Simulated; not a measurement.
# PdPtF5, revPBE +U with spin-orbit coupling: a self-consistent calculation at fixed positions

Program: an electronic-structure code (development build), plane waves with its own PAW datasets. The cell is a crystal's, with a point defect. It was generated, and needn't be a real material.

## Input

Lengths are in Å, energies in eV and positions fractional. Keys for the starting density, mixing and convergence are left out.

```yaml
crystal:
  lattice:
    - [5.077358, -0.031297, -0.00402]
    - [-2.565783, 4.419085, 0.050837]
    - [0.014262, -2.882217, 4.794324]
  atoms:
    - { symbol: Pd, position: [0.995866, 0.987765, 0.999142], spin: 1, spin_axis: [0.00255, -0.51523, 0.85705] }
    - { symbol: Pt, position: [0.503657, 0.994152, 0.497218] }
    - { symbol: F, position: [0.279696, 0.160632, 0.728678] }
    - { symbol: F, position: [0.56943, 0.838682, 0.725048] }
    - { symbol: F, position: [0.734902, 0.846134, 0.269846] }
    - { symbol: F, position: [0.429205, 0.15285, 0.260575] }
    - { symbol: F, position: [0.1022, 0.548223, 0.264044] }
kpoints:
  mp_grid: { grid: [4, 5, 4], shift: [0.5, 0.5, 0.5] }
magnetization:
  noncollinear: true
  spin_orbit: true
scf:
  occupations: { method: fermi_dirac, width: 0.1041 }
hamiltonian:
  pseudopotentials: { kind: paw_fr }
  xc: revpbe
  hubbard:
    projectors: all-electron-ortho-atomic
    sites: [{ species: Pd, l: d, u_eff: 2.75 }]
basis:
  ecutwfc: 420
```

## Result

- Free energy: -23589.7340 eV per cell, -3369.9620 eV per atom (its zero depends on the PAW datasets)
- Energy extrapolated to zero smearing: -23589.7044 eV per cell
- Valence electrons: 71
- k-points at the start of the run: 80
- Spin: spinor wavefunctions
- Total spin moment of the cell: about (-0.4, -0.5, 0.7) μB

Electrons near each atom are the smooth valence density's integral over a sphere (radii in Å: Pd 1.40, Pt 1.40, F 0.96). The spheres may overlap, only waves up to 11 Å⁻¹ are summed, and the values aren't ionic charges. The spin moments are the program's own, under a smooth weight round each atom that overlaps its neighbours', so an atom can show some of a neighbour's spin and they needn't add up to the total.

| Atom | Electrons | Spin moment (x, y, z), μB |
|---|---|---|
| Pd 1 | 16.84 | -0.32, -0.51, 0.82 |
| Pt 2 | 17.53 | 0.03, 0.10, -0.18 |
| F 3 | 6.72 | -0.03, -0.03, 0.04 |
| F 4 | 6.75 | -0.02, -0.03, 0.04 |
| F 5 | 6.75 | -0.03, -0.03, 0.06 |
| F 6 | 6.72 | -0.03, -0.03, 0.06 |
| F 7 | 6.67 | 0.01, 0.02, -0.05 |

Eigenvalues of the Hubbard occupation matrices (spin and orbital together):

- Pd 1 4d: 0.20 0.60 0.97 0.97 0.99 0.99 0.99 0.99 0.99 0.99

Long-wave Fourier components of the smooth valence density, as its integral over the cell times exp(-iG·r), in electrons:

| h k l | d, Å | Re | Im |
|---|---|---|---|
| 0 0 1 | 4.826 | -3.06 | -6.64 |
| 1 -1 0 | 4.244 | 2.42 | 1.92 |
| 1 0 0 | 4.199 | -7.34 | -3.02 |
| 0 1 -1 | 4.186 | -2.25 | -5.20 |
| 0 1 0 | 3.799 | 33.4 | 3.31 |
| 1 -1 1 | 3.753 | 23.3 | 3.95 |
| 1 0 -1 | 3.728 | 23.5 | 5.18 |
| 1 -1 -1 | 2.818 | 22.2 | -6.98 |
| 1 0 1 | 2.802 | 24.5 | -4.26 |
| 0 1 -2 | 2.766 | 15.0 | 0.66 |
| 1 -2 1 | 2.555 | 7.28 | -6.81 |
| 2 -1 0 | 2.538 | 6.06 | 3.66 |
| 1 1 -1 | 2.527 | 8.11 | -2.01 |
| 0 1 1 | 2.444 | 1.57 | 4.08 |

This state isn't known to be the ground state.
